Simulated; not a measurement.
# HoGe2, PBE0: a self-consistent calculation at fixed positions

Program: an electronic-structure code (development build), plane waves with its own PAW datasets. The cell is a known structure type with other elements put in, at an estimated volume. It was generated, and needn't be a real material.

## Input

Lengths are in Å, energies in eV and positions fractional. Keys for the starting density, mixing and convergence are left out.

```yaml
crystal:
  lattice:
    - [3.933723, 0.0, 0.0]
    - [-1.966861, 3.406706, 0.0]
    - [0.0, 0.0, 5.31308]
  atoms:
    - { symbol: Ho, position: [0.0, 0.0, 0.0], spin: 4.0 }
    - { symbol: Ge, position: [0.3333, 0.6667, 0.4] }
    - { symbol: Ge, position: [0.6667, 0.3333, 0.6] }
kpoints:
  mp_grid: { grid: [3, 3, 2], shift: [0, 0, 0] }
magnetization:
  spin_polarized: true
scf:
  occupations: { method: fermi_dirac }
hamiltonian:
  pseudopotentials: { kind: paw }
  xc: pbe0
basis:
  ecutwfc: 420
```

## Result

The hybrid ran on the mesh above. Its free energy and density were then corrected to a 5×5×4 mesh, by adding the change that a PBE run showed between the two meshes.

- Free energy: -19910.4523 eV per cell, -6636.8174 eV per atom (its zero depends on the PAW datasets)
- Valence electrons: 49
- k-points at the start of the run: 8
- Spin: collinear
- Total spin moment of the cell: about 4.7 μB

Electrons near each atom are the smooth valence density's integral over a sphere (radii in Å: Ho 1.40, Ge 1.40). The spheres may overlap, only waves up to 11 Å⁻¹ are summed, and the values aren't ionic charges. The spin moments are the program's own, from other spheres that don't overlap.

| Atom | Electrons | Spin moment, μB |
|---|---|---|
| Ho 1 | 18.65 | 4.27 |
| Ge 2 | 13.03 | 0.04 |
| Ge 3 | 13.03 | 0.04 |

Long-wave Fourier components of the smooth valence density, as its integral over the cell times exp(-iG·r), in electrons:

| h k l | d, Å | Re | Im |
|---|---|---|---|
| 0 0 1 | 5.313 | -2.09 | 0.00 |
| 1 0 0 | 3.407 | 3.99 | 0.00 |
| 0 1 0 | 3.407 | 3.99 | 0.00 |
| 1 -1 0 | 3.407 | 3.98 | 0.00 |
| 0 1 1 | 2.868 | 30.1 | 0.00 |
| 0 1 -1 | 2.868 | 10.9 | 0.00 |
| 1 0 1 | 2.868 | 10.9 | 0.00 |
| 1 0 -1 | 2.868 | 30.1 | 0.00 |
| 1 -1 1 | 2.868 | 30.1 | 0.00 |
| 1 -1 -1 | 2.868 | 10.9 | 0.00 |
| 0 0 2 | 2.656 | 17.7 | 0.00 |
| 0 1 2 | 2.095 | -4.85 | 0.00 |
| 0 1 -2 | 2.095 | 19.9 | 0.00 |
| 1 0 2 | 2.095 | 19.9 | 0.00 |

A later search on this cell and these settings reached a lower state, so the state above isn't the ground state. A hybrid can settle in a wrong state on a partly filled d or f shell, so these values are doubtful.
